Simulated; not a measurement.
# Si4N4O2, r2SCAN: a self-consistent calculation at fixed positions

Program: an electronic-structure code (development build), plane waves with its own PAW datasets. The cell matches entry 9012532 of the Crystallography Open Database, at 1.026 times its volume per atom.

## Input

Lengths are in Å, energies in eV and positions fractional. Keys for the starting density, mixing and convergence are left out.

```yaml
crystal:
  lattice:
    - [4.4595906, 2.76007456, 0.0]
    - [4.4595906, -2.76007456, 0.0]
    - [0.0, 0.0, -4.87665284]
  atoms:
    - { symbol: Si, position: [0.3272, 0.0254, 0.7102] }
    - { symbol: Si, position: [0.6728, 0.9746, 0.2102] }
    - { symbol: Si, position: [0.9746, 0.6728, 0.7102] }
    - { symbol: Si, position: [0.0254, 0.3272, 0.2102] }
    - { symbol: "N", position: [0.339, 0.097, 0.358] }
    - { symbol: "N", position: [0.661, 0.903, 0.858] }
    - { symbol: "N", position: [0.903, 0.661, 0.358] }
    - { symbol: "N", position: [0.097, 0.339, 0.858] }
    - { symbol: O, position: [0.214, 0.786, 0.77] }
    - { symbol: O, position: [0.786, 0.214, 0.27] }
kpoints:
  mp_grid: { grid: [4, 4, 4], shift: [0.5, 0.5, 0.0] }
magnetization:
  spin_polarized: false
scf:
  occupations: { method: fermi_dirac }
  lower_state_search: "off"
hamiltonian:
  pseudopotentials: { kind: paw }
  xc: r2scan
basis:
  ecutwfc: 500
```

## Result

- Free energy: -5245.6648 eV per cell, -524.5665 eV per atom (its zero depends on the PAW datasets)
- Energy extrapolated to zero smearing: -5245.6648 eV per cell
- Valence electrons: 48
- k-points at the start of the run: 18
- Spin: not polarised

Electrons near each atom are the smooth valence density's integral over a sphere (radii in Å: Si 1.40, N 1.02, O 0.95). The spheres may overlap, only waves up to 11 Å⁻¹ are summed, and the values aren't ionic charges.

| Atom | Electrons |
|---|---|
| Si 1 | 5.98 |
| Si 2 | 5.98 |
| Si 3 | 5.98 |
| Si 4 | 5.98 |
| N 5 | 5.38 |
| N 6 | 5.38 |
| N 7 | 5.38 |
| N 8 | 5.38 |
| O 9 | 5.99 |
| O 10 | 5.99 |

Long-wave Fourier components of the smooth valence density, as its integral over the cell times exp(-iG·r), in electrons:

| h k l | d, Å | Re | Im |
|---|---|---|---|
| 0 1 0 | 4.694 | 7.13 | 0.00 |
| 1 0 0 | 4.694 | 7.13 | 0.00 |
| 1 1 0 | 4.460 | -10.0 | 0.00 |
| 0 1 1 | 3.382 | -9.35 | -0.61 |
| 0 1 -1 | 3.382 | 9.35 | -0.61 |
| 1 0 1 | 3.382 | 9.35 | 0.61 |
| 1 0 -1 | 3.382 | -9.35 | 0.61 |
| 1 -1 0 | 2.760 | -7.91 | 0.00 |
| 1 2 0 | 2.618 | -4.65 | 0.00 |
| 2 1 0 | 2.618 | -4.65 | 0.00 |
| 0 0 2 | 2.438 | -11.7 | 12.8 |
| 1 -1 1 | 2.402 | -4.19 | 7.37 |
| 1 -1 -1 | 2.402 | 4.19 | 7.37 |
| 0 2 0 | 2.347 | -7.07 | 0.00 |

This state isn't known to be the ground state.
